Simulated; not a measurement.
# V2Cl4, LDA: a self-consistent calculation at fixed positions

Program: an electronic-structure code (development build), plane waves with its own PAW datasets. The cell is a known structure type with other elements put in, at an estimated volume. It was generated, and needn't be a real material.

## Input

Lengths are in Å, energies in eV and positions fractional. Keys for the starting density, mixing and convergence are left out.

```yaml
crystal:
  lattice:
    - [5.97388159, 0.0, 0.0]
    - [0.0, 5.97388159, 0.0]
    - [0.0, 0.0, 3.92694108]
  atoms:
    - { symbol: V, position: [0.0, 0.0, 0.0], spin: 3.0 }
    - { symbol: V, position: [0.5, 0.5, 0.5], spin: 3.0 }
    - { symbol: Cl, position: [0.304, 0.304, 0.0] }
    - { symbol: Cl, position: [0.696, 0.696, 0.0] }
    - { symbol: Cl, position: [0.804, 0.196, 0.5] }
    - { symbol: Cl, position: [0.196, 0.804, 0.5] }
kpoints:
  mp_grid: { grid: [3, 3, 5], shift: [0.5, 0.5, 0.5] }
magnetization:
  spin_polarized: true
scf:
  occupations: { method: fermi_dirac }
hamiltonian:
  pseudopotentials: { kind: paw }
  xc: lda
basis:
  ecutwfc: 420
```

## Result

- Free energy: -9902.3235 eV per cell, -1650.3873 eV per atom (its zero depends on the PAW datasets)
- Energy extrapolated to zero smearing: -9902.2858 eV per cell
- Valence electrons: 54
- k-points at the start of the run: 9
- Spin: collinear
- Total spin moment of the cell: about 6.0 μB

Electrons near each atom are the smooth valence density's integral over a sphere (radii in Å: V 1.40, Cl 1.28). The spheres may overlap, only waves up to 11 Å⁻¹ are summed, and the values aren't ionic charges. The spin moments are the program's own, from other spheres that don't overlap.

| Atom | Electrons | Spin moment, μB |
|---|---|---|
| V 1 | 11.80 | 2.51 |
| V 2 | 11.80 | 2.51 |
| Cl 3 | 6.20 | -0.01 |
| Cl 4 | 6.20 | -0.01 |
| Cl 5 | 6.20 | -0.01 |
| Cl 6 | 6.20 | -0.01 |

Long-wave Fourier components of the smooth valence density, as the integral over the cell of the density times exp(-iG·r), in electrons:

| h k l | d, Å | Re | Im |
|---|---|---|---|
| 1 1 0 | 4.224 | 22.1 | 0.00 |
| 1 -1 0 | 4.224 | 22.1 | 0.00 |
| 0 1 1 | 3.281 | 12.4 | 0.00 |
| 0 1 -1 | 3.281 | 12.4 | 0.00 |
| 1 0 1 | 3.281 | 12.4 | 0.00 |
| 1 0 -1 | 3.281 | 12.4 | 0.00 |
| 0 2 0 | 2.987 | 5.97 | 0.00 |
| 2 0 0 | 2.987 | 5.97 | 0.00 |
| 1 1 1 | 2.876 | -11.6 | 0.00 |
| 1 1 -1 | 2.876 | -11.6 | 0.00 |
| 1 -1 1 | 2.876 | 11.6 | 0.00 |
| 1 -1 -1 | 2.876 | 11.6 | 0.00 |
| 1 2 0 | 2.672 | 6.85 | 0.00 |
| 1 -2 0 | 2.672 | -6.85 | 0.00 |

This state isn't known to be the ground state.
